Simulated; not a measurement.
# PdHgCl6Cs2, r2SCAN: a self-consistent calculation at fixed positions

Program: an electronic-structure code (development build), plane waves with its own PAW datasets. The cell matches entry 1534699 of the Crystallography Open Database, at 1.042 times its volume per atom.

## Input

Lengths are in Å, energies in eV and positions fractional. Keys for the starting density, mixing and convergence are left out.

```yaml
crystal:
  lattice:
    - [0.0, 7.535303, 0.0]
    - [7.535303, 0.0, 0.0]
    - [3.767651, 3.767651, -5.512573]
  atoms:
    - { symbol: Pd, position: [0.0, 0.0, 0.0] }
    - { symbol: Hg, position: [0.5, 0.5, 0.0] }
    - { symbol: Cl, position: [0.288, 0.288, 0.424] }
    - { symbol: Cl, position: [0.712, 0.712, 0.576] }
    - { symbol: Cs, position: [0.75, 0.25, 0.5] }
    - { symbol: Cs, position: [0.25, 0.75, 0.5] }
    - { symbol: Cl, position: [0.218, 0.218, 0.0] }
    - { symbol: Cl, position: [0.218, 0.782, 0.0] }
    - { symbol: Cl, position: [0.782, 0.782, 0.0] }
    - { symbol: Cl, position: [0.782, 0.218, 0.0] }
kpoints:
  mp_grid: { grid: [3, 3, 3], shift: [0.0, 0.0, 0.0] }
magnetization:
  spin_polarized: false
scf:
  occupations: { method: fermi_dirac }
  lower_state_search: "off"
hamiltonian:
  pseudopotentials: { kind: paw }
  xc: r2scan
total_charge: -2
basis:
  ecutwfc: 500
```

## Result

- Free energy: -38688.5996 eV per cell, -3868.8600 eV per atom (its zero depends on the PAW datasets)
- Energy extrapolated to zero smearing: -38688.5543 eV per cell
- Valence electrons: 100
- k-points at the start of the run: 6
- Spin: not polarised

Electrons near each atom are the smooth valence density's integral over a sphere (radii in Å: Pd 1.40, Hg 1.40, Cl 1.28, Cs 1.40). The spheres may overlap, only waves up to 11 Å⁻¹ are summed, and the values aren't ionic charges.

| Atom | Electrons |
|---|---|
| Pd 1 | 17.61 |
| Hg 2 | 18.75 |
| Cl 3 | 6.32 |
| Cl 4 | 6.32 |
| Cs 5 | 6.70 |
| Cs 6 | 6.70 |
| Cl 7 | 6.33 |
| Cl 8 | 6.33 |
| Cl 9 | 6.33 |
| Cl 10 | 6.33 |

Long-wave Fourier components of the smooth valence density, as its integral over the cell times exp(-iG·r), in electrons:

| h k l | d, Å | Re | Im |
|---|---|---|---|
| 0 1 0 | 6.221 | 0.47 | 0.00 |
| 0 1 1 | 6.221 | 0.47 | 0.00 |
| 1 0 0 | 6.221 | 0.47 | 0.00 |
| 1 0 1 | 6.221 | 0.47 | 0.00 |
| 0 0 1 | 5.513 | 33.7 | 0.00 |
| 1 1 1 | 5.328 | 32.9 | 0.00 |
| 1 -1 0 | 5.328 | 32.9 | 0.00 |
| 1 1 0 | 3.831 | 29.6 | 0.00 |
| 1 1 2 | 3.831 | 29.6 | 0.00 |
| 1 -1 1 | 3.831 | 29.6 | 0.00 |
| 1 -1 -1 | 3.831 | 29.6 | 0.00 |
| 0 2 1 | 3.768 | 29.0 | 0.00 |
| 2 0 1 | 3.768 | 29.0 | 0.00 |
| 0 1 2 | 3.303 | 7.42 | 0.00 |

This state isn't known to be the ground state.
